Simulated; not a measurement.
# Ag2InLa, PBE: a self-consistent calculation at fixed positions

Program: an electronic-structure code (development build), plane waves with its own PAW datasets. The cell is strained, with displaced atoms. It was generated, and needn't be a real material.

## Input

Lengths are in Å, energies in eV and positions fractional. Keys for the starting density, mixing and convergence are left out.

```yaml
crystal:
  lattice:
    - [-0.002708, 3.497628, 3.506266]
    - [3.602177, -0.009445, 3.513004]
    - [3.64551, 3.547698, -0.052778]
  atoms:
    - { symbol: Ag, position: [0.287947, 0.247768, 0.222371] }
    - { symbol: Ag, position: [0.75386, 0.794948, 0.736965] }
    - { symbol: In, position: [0.97586, 0.04607, 0.965362] }
    - { symbol: La, position: [0.489192, 0.454333, 0.512554] }
kpoints:
  mp_grid: { grid: [5, 5, 4], shift: [0.0, 0.5, 0.0] }
magnetization:
  spin_polarized: false
scf:
  occupations: { method: fermi_dirac }
  lower_state_search: "off"
hamiltonian:
  pseudopotentials: { kind: paw }
  xc: pbe
basis:
  ecutwfc: 420
```

## Result

- Free energy: -27029.8792 eV per cell, -6757.4698 eV per atom (its zero depends on the PAW datasets)
- Energy extrapolated to zero smearing: -27029.8500 eV per cell
- Valence electrons: 62
- k-points at the start of the run: 51
- Spin: not polarised

Electrons near each atom are the smooth valence density's integral over a sphere (radii in Å: Ag 1.40, In 1.40, La 1.40). The spheres may overlap, only waves up to 11 Å⁻¹ are summed, and the values aren't ionic charges.

| Atom | Electrons |
|---|---|
| Ag 1 | 18.14 |
| Ag 2 | 18.15 |
| In 3 | 11.49 |
| La 4 | 8.33 |

Long-wave Fourier components of the smooth valence density, as the integral over the cell of the density times exp(-iG·r), in electrons:

| h k l | d, Å | Re | Im |
|---|---|---|---|
| 0 0 1 | 4.170 | 4.51 | 2.74 |
| 0 1 0 | 4.103 | 7.65 | -5.06 |
| 1 0 0 | 4.091 | 0.07 | 1.43 |
| 1 1 1 | 4.087 | 0.98 | -0.56 |
| 0 1 1 | 3.625 | -14.0 | 0.66 |
| 1 1 0 | 3.535 | -13.7 | 7.99 |
| 1 0 1 | 3.527 | -14.9 | 3.14 |
| 1 0 -1 | 2.547 | 30.2 | -5.60 |
| 1 1 2 | 2.542 | 30.6 | 2.20 |
| 0 1 -1 | 2.518 | 29.0 | -7.71 |
| 1 2 1 | 2.515 | 28.8 | -5.56 |
| 1 -1 0 | 2.514 | 29.4 | 2.16 |
| 2 1 1 | 2.476 | 29.2 | -3.40 |
| 0 1 2 | 2.193 | -1.10 | -0.02 |

This state isn't known to be the ground state.
